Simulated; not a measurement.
# B4Ir4Ca2Br4N4Hg8, a composed functional: a self-consistent calculation at fixed positions

Program: an electronic-structure code (development build), plane waves with its own PAW datasets. The cell is a stack of two films. It was generated, and needn't be a real material.

## Input

Lengths are in Å, energies in eV and positions fractional. Keys for the starting density, mixing and convergence are left out.

```yaml
crystal:
  lattice:
    - [6.132019, 0.002668, -0.013394]
    - [-2.857089, 5.407653, 0.012846]
    - [-0.040595, 0.022641, 18.675919]
  atoms:
    - { symbol: B, position: [0.935713, 0.069314, 0.032579] }
    - { symbol: B, position: [0.184514, 0.598857, 0.032975] }
    - { symbol: B, position: [0.788577, 0.681807, 0.148217] }
    - { symbol: B, position: [0.365576, 0.008543, 0.158317] }
    - { symbol: Ir, position: [0.6136, 0.338395, 0.221553] }
    - { symbol: Ir, position: [0.094923, 0.829332, 0.090191] }
    - { symbol: Ir, position: [0.628913, 0.836412, 0.22109] }
    - { symbol: Ir, position: [0.572483, 0.864624, 0.064297] }
    - { symbol: Ca, position: [0.568386, 0.354539, 0.023553] }
    - { symbol: Ca, position: [0.074667, 0.376314, 0.148042] }
    - { symbol: Br, position: [0.164634, 0.562283, 0.544072] }
    - { symbol: Br, position: [0.480192, 0.167502, 0.912529] }
    - { symbol: "N", position: [0.167343, 0.551274, 0.325316] }
    - { symbol: "N", position: [0.477739, 0.245596, 0.679597] }
    - { symbol: "N", position: [0.181659, 0.578366, 0.780399] }
    - { symbol: "N", position: [0.530373, 0.189349, 0.415117] }
    - { symbol: Br, position: [0.824814, 0.862249, 0.725529] }
    - { symbol: Br, position: [0.784785, 0.900885, 0.373359] }
    - { symbol: Hg, position: [0.353949, 0.929418, 0.730443] }
    - { symbol: Hg, position: [0.329901, 0.393144, 0.369921] }
    - { symbol: Hg, position: [0.777998, 0.355531, 0.723005] }
    - { symbol: Hg, position: [0.355669, 0.866367, 0.373791] }
    - { symbol: Hg, position: [0.308215, 0.396503, 0.744332] }
    - { symbol: Hg, position: [0.832222, 0.390366, 0.378912] }
    - { symbol: Hg, position: [0.179001, 0.592023, 0.908622] }
    - { symbol: Hg, position: [0.513102, 0.247281, 0.559956] }
kpoints:
  mp_grid: { grid: [4, 4, 1], shift: [0.0, 0.0, 0.0] }
magnetization:
  spin_polarized: false
scf:
  occupations: { method: cold, width: 0.0165 }
  lower_state_search: "off"
hamiltonian:
  pseudopotentials: { kind: paw }
  xc: { exchange: r2scan, correlation: pbe }
basis:
  ecutwfc: 500
```

## Result

- Free energy: -175357.6213 eV per cell, -6744.5239 eV per atom (its zero depends on the PAW datasets)
- Energy extrapolated to zero smearing: -175357.6212 eV per cell
- Valence electrons: 308
- k-points at the start of the run: 10
- Spin: not polarised

Electrons near each atom are the smooth valence density's integral over a sphere (radii in Å: B 1.15, Ir 1.40, Ca 1.40, Br 1.40, N 1.02, Hg 1.40). The spheres may overlap, only waves up to 11 Å⁻¹ are summed, and the values aren't ionic charges.

| Atom | Electrons |
|---|---|
| B 1 | 2.48 |
| B 2 | 2.78 |
| B 3 | 2.89 |
| B 4 | 2.74 |
| Ir 5 | 15.75 |
| Ir 6 | 16.41 |
| Ir 7 | 15.67 |
| Ir 8 | 15.91 |
| Ca 9 | 8.59 |
| Ca 10 | 8.42 |
| Br 11 | 6.02 |
| Br 12 | 6.25 |
| N 13 | 5.07 |
| N 14 | 5.18 |
| N 15 | 5.05 |
| N 16 | 5.09 |
| Br 17 | 6.15 |
| Br 18 | 6.22 |
| Hg 19 | 18.88 |
| Hg 20 | 18.93 |
| Hg 21 | 18.95 |
| Hg 22 | 19.17 |
| Hg 23 | 19.23 |
| Hg 24 | 19.14 |
| Hg 25 | 18.48 |
| Hg 26 | 18.33 |

Long-wave Fourier components of the smooth valence density, as its integral over the cell times exp(-iG·r), in electrons:

| h k l | d, Å | Re | Im |
|---|---|---|---|
| 0 0 1 | 18.676 | -4.02 | -19.5 |
| 0 0 2 | 9.338 | -42.7 | 5.47 |
| 0 0 3 | 6.225 | 40.4 | -74.3 |
| 1 0 0 | 5.423 | -56.5 | -26.2 |
| 0 1 0 | 5.409 | -31.4 | -19.2 |
| 1 -1 0 | 5.244 | -58.9 | -15.9 |
| 1 0 -1 | 5.212 | -7.19 | -7.05 |
| 1 0 1 | 5.204 | 47.4 | 1.35 |
| 0 1 1 | 5.199 | 28.4 | 31.0 |
| 0 1 -1 | 5.192 | -10.4 | 48.9 |
| 1 -1 -1 | 5.056 | -9.68 | 26.8 |
| 1 -1 1 | 5.043 | 15.8 | 9.90 |
| 1 0 -2 | 4.695 | -18.8 | -13.1 |
| 0 1 2 | 4.685 | 9.82 | -20.4 |

This state isn't known to be the ground state.
